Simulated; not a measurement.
# S4As4Ni4, PBEsol: a self-consistent calculation at fixed positions

Program: an electronic-structure code (development build), plane waves with its own PAW datasets. The cell matches entry 1529673 of the Crystallography Open Database, at 0.998 times its volume per atom.

## Input

Lengths are in Å, energies in eV and positions fractional. Keys for the starting density, mixing and convergence are left out.

```yaml
crystal:
  lattice:
    - [5.67722048, 0.0, 0.0]
    - [0.0, 5.67722048, 0.0]
    - [0.0, 0.0, 5.67722048]
  atoms:
    - { symbol: S, position: [0.645, 0.645, 0.645] }
    - { symbol: S, position: [0.855, 0.355, 0.145] }
    - { symbol: S, position: [0.145, 0.855, 0.355] }
    - { symbol: S, position: [0.355, 0.145, 0.855] }
    - { symbol: As, position: [0.41, 0.41, 0.41] }
    - { symbol: As, position: [0.09, 0.59, 0.91] }
    - { symbol: As, position: [0.91, 0.09, 0.59] }
    - { symbol: As, position: [0.59, 0.91, 0.09] }
    - { symbol: Ni, position: [0.0, 0.0, 0.0] }
    - { symbol: Ni, position: [0.5, 0.0, 0.5] }
    - { symbol: Ni, position: [0.5, 0.5, 0.0] }
    - { symbol: Ni, position: [0.0, 0.5, 0.5] }
kpoints:
  mp_grid: { grid: [3, 3, 3], shift: [0.5, 0.5, 0.5] }
magnetization:
  spin_polarized: false
scf:
  occupations: { method: fermi_dirac }
  lower_state_search: "off"
hamiltonian:
  pseudopotentials: { kind: paw }
  xc: pbesol
basis:
  ecutwfc: 420
```

## Result

- Free energy: -46015.2841 eV per cell, -3834.6070 eV per atom (its zero depends on the PAW datasets)
- Energy extrapolated to zero smearing: -46015.1705 eV per cell
- Valence electrons: 156
- k-points at the start of the run: 4
- Spin: not polarised

Electrons near each atom are the smooth valence density's integral over a sphere (radii in Å: S 1.32, As 1.40, Ni 1.38). The spheres may overlap, only waves up to 11 Å⁻¹ are summed, and the values aren't ionic charges.

| Atom | Electrons |
|---|---|
| S 1 | 5.45 |
| S 2 | 5.45 |
| S 3 | 5.45 |
| S 4 | 5.45 |
| As 5 | 14.05 |
| As 6 | 14.05 |
| As 7 | 14.05 |
| As 8 | 14.05 |
| Ni 9 | 17.87 |
| Ni 10 | 17.87 |
| Ni 11 | 17.87 |
| Ni 12 | 17.87 |

Long-wave Fourier components of the smooth valence density, as its integral over the cell times exp(-iG·r), in electrons:

| h k l | d, Å | Re | Im |
|---|---|---|---|
| 0 1 1 | 4.014 | 0.00 | 14.0 |
| 0 1 -1 | 4.014 | 0.00 | 14.0 |
| 1 0 1 | 4.014 | 0.00 | 14.0 |
| 1 0 -1 | 4.014 | 0.00 | -14.0 |
| 1 1 0 | 4.014 | 0.00 | 14.0 |
| 1 -1 0 | 4.014 | 0.00 | 14.0 |
| 1 1 1 | 3.278 | 28.6 | 0.73 |
| 1 1 -1 | 3.278 | 28.6 | -0.73 |
| 1 -1 1 | 3.278 | 28.6 | -0.73 |
| 1 -1 -1 | 3.278 | 28.6 | 0.73 |
| 0 0 2 | 2.839 | 67.0 | 0.00 |
| 0 2 0 | 2.839 | 67.0 | 0.00 |
| 2 0 0 | 2.839 | 67.0 | 0.00 |
| 0 1 2 | 2.539 | 0.00 | -22.6 |

This state isn't known to be the ground state.
